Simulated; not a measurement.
# BeClSr2, PBE: a self-consistent calculation at fixed positions

Program: an electronic-structure code (development build), plane waves with its own PAW datasets. The cell is disordered. It was generated, and needn't be a real material.

## Input

Lengths are in Å, energies in eV and positions fractional. Keys for the starting density, mixing and convergence are left out.

```yaml
crystal:
  lattice:
    - [4.017696, 0.245869, -0.447322]
    - [0.79133, 4.719612, 0.492247]
    - [-0.329414, -0.485388, 5.249307]
  atoms:
    - { symbol: Be, position: [0.422005, 0.274639, 0.794172] }
    - { symbol: Cl, position: [0.656314, 0.883252, 0.03281] }
    - { symbol: Sr, position: [0.079551, 0.829807, 0.65] }
    - { symbol: Sr, position: [0.01622, 0.325037, 0.179232] }
kpoints:
  mp_grid: { grid: [5, 4, 4], shift: [0.5, 0.5, 0.5] }
magnetization:
  spin_polarized: false
scf:
  occupations: { method: fermi_dirac }
  lower_state_search: "off"
hamiltonian:
  pseudopotentials: { kind: paw }
  xc: pbe
basis:
  ecutwfc: 420
```

## Result

- Free energy: -8260.8380 eV per cell, -2065.2095 eV per atom (its zero depends on the PAW datasets)
- Energy extrapolated to zero smearing: -8260.7932 eV per cell
- Valence electrons: 29
- k-points at the start of the run: 40
- Spin: not polarised

Electrons near each atom are the smooth valence density's integral over a sphere (radii in Å: Be 1.31, Cl 1.28, Sr 1.40). The spheres may overlap, only waves up to 11 Å⁻¹ are summed, and the values aren't ionic charges.

| Atom | Electrons |
|---|---|
| Be 1 | 1.79 |
| Cl 2 | 6.34 |
| Sr 3 | 8.16 |
| Sr 4 | 8.16 |

Long-wave Fourier components of the smooth valence density, as its integral over the cell times exp(-iG·r), in electrons:

| h k l | d, Å | Re | Im |
|---|---|---|---|
| 0 0 1 | 5.194 | 4.59 | -0.31 |
| 0 1 0 | 4.698 | 3.66 | 1.93 |
| 1 0 0 | 3.893 | 7.70 | -0.18 |
| 0 1 1 | 3.556 | -6.70 | 1.27 |
| 1 0 -1 | 3.428 | -5.54 | 5.56 |
| 0 1 -1 | 3.417 | 6.94 | -5.65 |
| 1 1 0 | 3.375 | -2.59 | 0.13 |
| 1 1 -1 | 3.013 | -0.85 | -8.05 |
| 1 0 1 | 2.874 | -0.07 | 2.91 |
| 1 -1 0 | 2.724 | -0.67 | 2.52 |
| 1 1 1 | 2.677 | -10.6 | 3.27 |
| 0 0 2 | 2.597 | -1.21 | -7.65 |
| 1 -1 -1 | 2.577 | -7.06 | 5.07 |
| 1 0 -2 | 2.368 | -3.23 | 7.44 |

This state isn't known to be the ground state.
